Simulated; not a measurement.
# LiO4, PBE: a self-consistent calculation at fixed positions

Program: an electronic-structure code (development build), plane waves with its own PAW datasets. The system is an isolated atom, molecule or cluster in a periodic box.

## Input

Lengths are in Å, energies in eV and positions fractional. Keys for the starting density, mixing and convergence are left out.

```yaml
crystal:
  lattice:
    - [12.409392, 0.0, 0.0]
    - [0.0, 12.606741, 0.0]
    - [0.0, 0.0, 12.090756]
  atoms:
    - { symbol: Li, position: [0.495187644, 0.479206092, 0.490681431], spin: 0.2 }
    - { symbol: O, position: [0.454146774, 0.387201852, 0.397128744], spin: 0.2 }
    - { symbol: O, position: [0.613324653, 0.446339716, 0.55593124], spin: 0.2 }
    - { symbol: O, position: [0.386675347, 0.491717556, 0.602871256], spin: 0.2 }
    - { symbol: O, position: [0.512521823, 0.612798148, 0.427072046], spin: 0.2 }
kpoints:
  mp_grid: { grid: [1, 1, 1], shift: [0.0, 0.0, 0.0] }
magnetization:
  spin_polarized: true
scf:
  occupations: { method: gaussian, width: 0.1197 }
hamiltonian:
  pseudopotentials: { kind: paw }
  xc: pbe
basis:
  ecutwfc: 420
```

## Result

- Free energy: -2456.8245 eV per cell, -491.3649 eV per atom (its zero depends on the PAW datasets)
- Energy extrapolated to zero smearing: -2456.8087 eV per cell
- Valence electrons: 27
- k-points at the start of the run: 1
- Spin: collinear
- Total spin moment of the cell: about 7.0 μB

Electrons near each atom are the smooth valence density's integral over a sphere (radii in Å: Li 1.40, O 0.95). The spheres may overlap, only waves up to 11 Å⁻¹ are summed, and the values aren't ionic charges. The spin moments are the program's own, from other spheres that don't overlap.

| Atom | Electrons | Spin moment, μB |
|---|---|---|
| Li 1 | 5.07 | -0.01 |
| O 2 | 5.15 | 1.30 |
| O 3 | 5.14 | 1.31 |
| O 4 | 5.10 | 1.47 |
| O 5 | 5.11 | 1.43 |

Long-wave Fourier components of the smooth valence density, as its integral over the cell times exp(-iG·r), in electrons:

| h k l | d, Å | Re | Im |
|---|---|---|---|
| 0 1 0 | 12.607 | -23.2 | -2.64 |
| 1 0 0 | 12.409 | -23.2 | -1.29 |
| 0 0 1 | 12.091 | -23.0 | -0.74 |
| 1 1 0 | 8.844 | 19.3 | 3.06 |
| 1 -1 0 | 8.844 | 20.0 | -0.70 |
| 0 1 1 | 8.726 | 20.0 | 1.37 |
| 0 1 -1 | 8.726 | 19.6 | 2.66 |
| 1 0 1 | 8.660 | 19.9 | 2.35 |
| 1 0 -1 | 8.660 | 19.6 | -1.49 |
| 1 1 1 | 7.138 | -17.2 | -1.22 |
| 1 1 -1 | 7.138 | -16.2 | -2.31 |
| 1 -1 1 | 7.138 | -17.3 | -0.68 |
| 1 -1 -1 | 7.138 | -16.6 | 2.61 |
| 0 2 0 | 6.303 | 14.0 | 4.74 |

This state isn't known to be the ground state.
